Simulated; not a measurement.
# C2Rb2Pd, r2SCAN: a self-consistent calculation at fixed positions

Program: an electronic-structure code (development build), plane waves with its own PAW datasets. The cell matches entry 1526412 of the Crystallography Open Database, at 1.028 times its volume per atom.

## Input

Lengths are in Å, energies in eV and positions fractional. Keys for the starting density, mixing and convergence are left out.

```yaml
crystal:
  lattice:
    - [2.704005, 4.683473, 0.0]
    - [-2.704005, 4.683473, 0.0]
    - [0.0, 0.0, 5.338064]
  atoms:
    - { symbol: C, position: [0.0, 0.0, 0.3809] }
    - { symbol: C, position: [0.0, 0.0, 0.6191] }
    - { symbol: Rb, position: [0.3333, 0.3334, 0.2775] }
    - { symbol: Rb, position: [0.6667, 0.6666, 0.7225] }
    - { symbol: Pd, position: [0.0, 0.0, 0.0] }
kpoints:
  mp_grid: { grid: [4, 4, 4], shift: [0.0, 0.0, 0.5] }
magnetization:
  spin_polarized: false
scf:
  occupations: { method: gaussian, width: 0.108 }
  lower_state_search: "off"
hamiltonian:
  pseudopotentials: { kind: paw }
  xc: r2scan
basis:
  ecutwfc: 500
```

## Result

- Free energy: -14045.2742 eV per cell, -2809.0548 eV per atom (its zero depends on the PAW datasets)
- Energy extrapolated to zero smearing: -14045.2742 eV per cell
- Valence electrons: 44
- k-points at the start of the run: 20
- Spin: not polarised

Electrons near each atom are the smooth valence density's integral over a sphere (radii in Å: C 1.06, Rb 1.40, Pd 1.40). The spheres may overlap, only waves up to 11 Å⁻¹ are summed, and the values aren't ionic charges.

| Atom | Electrons |
|---|---|
| C 1 | 4.23 |
| C 2 | 4.23 |
| Rb 3 | 7.47 |
| Rb 4 | 7.47 |
| Pd 5 | 17.52 |

Long-wave Fourier components of the smooth valence density, as its integral over the cell times exp(-iG·r), in electrons:

| h k l | d, Å | Re | Im |
|---|---|---|---|
| 0 0 1 | 5.338 | 8.30 | 0.00 |
| 0 1 0 | 4.684 | 15.4 | 0.00 |
| 1 1 0 | 4.684 | 15.4 | 0.00 |
| 1 0 0 | 4.684 | 15.4 | 0.00 |
| 0 1 1 | 3.521 | 1.35 | 0.00 |
| 0 1 -1 | 3.521 | 18.5 | 0.00 |
| 1 0 1 | 3.521 | 1.35 | 0.00 |
| 1 0 -1 | 3.521 | 18.5 | 0.00 |
| 1 1 1 | 3.521 | 18.5 | 0.00 |
| 1 1 -1 | 3.521 | 1.35 | 0.00 |
| 1 2 0 | 2.704 | 21.8 | 0.00 |
| 1 -1 0 | 2.704 | 21.8 | 0.00 |
| 2 1 0 | 2.704 | 21.8 | 0.00 |
| 0 0 2 | 2.669 | 4.27 | 0.00 |

This state isn't known to be the ground state.
